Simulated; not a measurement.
# K2Sb2Al2O7, r2SCAN: a self-consistent calculation at fixed positions

Program: an electronic-structure code (development build), plane waves with its own PAW datasets. The cell is a slab in vacuum. It was generated, and needn't be a real material.

## Input

Lengths are in Å, energies in eV and positions fractional. Keys for the starting density, mixing and convergence are left out.

```yaml
crystal:
  lattice:
    - [5.526273, 0.0, 0.0]
    - [-0.043415, 7.982742, 0.0]
    - [0.0, 0.0, 14.970743]
  atoms:
    - { symbol: K, position: [0.462216, 0.590443, 0.136374] }
    - { symbol: K, position: [0.957652, 0.404594, 0.242363] }
    - { symbol: Sb, position: [0.458552, 0.15962, 0.132943] }
    - { symbol: Sb, position: [0.951922, 0.84251, 0.239623] }
    - { symbol: Al, position: [0.950631, 0.209416, 0.025903] }
    - { symbol: Al, position: [0.953735, 0.789154, 0.027166] }
    - { symbol: O, position: [0.707134, 0.28889, 0.079517] }
    - { symbol: O, position: [0.210039, 0.294069, 0.082046] }
    - { symbol: O, position: [0.462224, 0.286853, 0.243086] }
    - { symbol: O, position: [0.711653, 0.710124, 0.295093] }
    - { symbol: O, position: [0.956338, 0.709393, 0.137651] }
    - { symbol: O, position: [0.209872, 0.706188, 0.296361] }
    - { symbol: O, position: [0.956833, 0.001081, 0.028255] }
kpoints:
  mp_grid: { grid: [3, 3, 1], shift: [0.5, 0.0, 0.0] }
magnetization:
  spin_polarized: false
scf:
  occupations: { method: fermi_dirac }
  lower_state_search: "off"
hamiltonian:
  pseudopotentials: { kind: paw }
  xc: r2scan
basis:
  ecutwfc: 500
```

## Result

- Free energy: -21142.8326 eV per cell, -1626.3717 eV per atom (its zero depends on the PAW datasets)
- Energy extrapolated to zero smearing: -21142.6939 eV per cell
- Valence electrons: 96
- k-points at the start of the run: 5
- Spin: not polarised

Electrons near each atom are the smooth valence density's integral over a sphere (radii in Å: K 1.40, Sb 1.40, Al 1.40, O 0.95). The spheres may overlap, only waves up to 11 Å⁻¹ are summed, and the values aren't ionic charges.

| Atom | Electrons |
|---|---|
| K 1 | 7.84 |
| K 2 | 7.83 |
| Sb 3 | 13.74 |
| Sb 4 | 13.76 |
| Al 5 | 4.06 |
| Al 6 | 3.12 |
| O 7 | 5.88 |
| O 8 | 5.82 |
| O 9 | 5.61 |
| O 10 | 5.56 |
| O 11 | 5.85 |
| O 12 | 5.48 |
| O 13 | 5.87 |

Long-wave Fourier components of the smooth valence density, as its integral over the cell times exp(-iG·r), in electrons:

| h k l | d, Å | Re | Im |
|---|---|---|---|
| 0 0 1 | 14.971 | 39.0 | -70.5 |
| 0 1 0 | 7.983 | -0.66 | -0.23 |
| 0 0 2 | 7.485 | -24.5 | -36.9 |
| 0 1 1 | 7.044 | 9.94 | -9.27 |
| 0 1 -1 | 7.044 | -0.70 | -18.4 |
| 1 0 0 | 5.526 | 7.98 | 3.27 |
| 0 1 2 | 5.460 | -8.02 | -16.5 |
| 0 1 -2 | 5.460 | 24.0 | -15.0 |
| 1 0 1 | 5.184 | 2.21 | -3.89 |
| 1 0 -1 | 5.184 | -1.83 | 4.93 |
| 0 0 3 | 4.990 | -7.84 | 1.99 |
| 1 -1 0 | 4.555 | 12.1 | -19.7 |
| 1 1 0 | 4.532 | -0.33 | 23.7 |
| 1 0 2 | 4.446 | -5.25 | 6.34 |

This state isn't known to be the ground state.
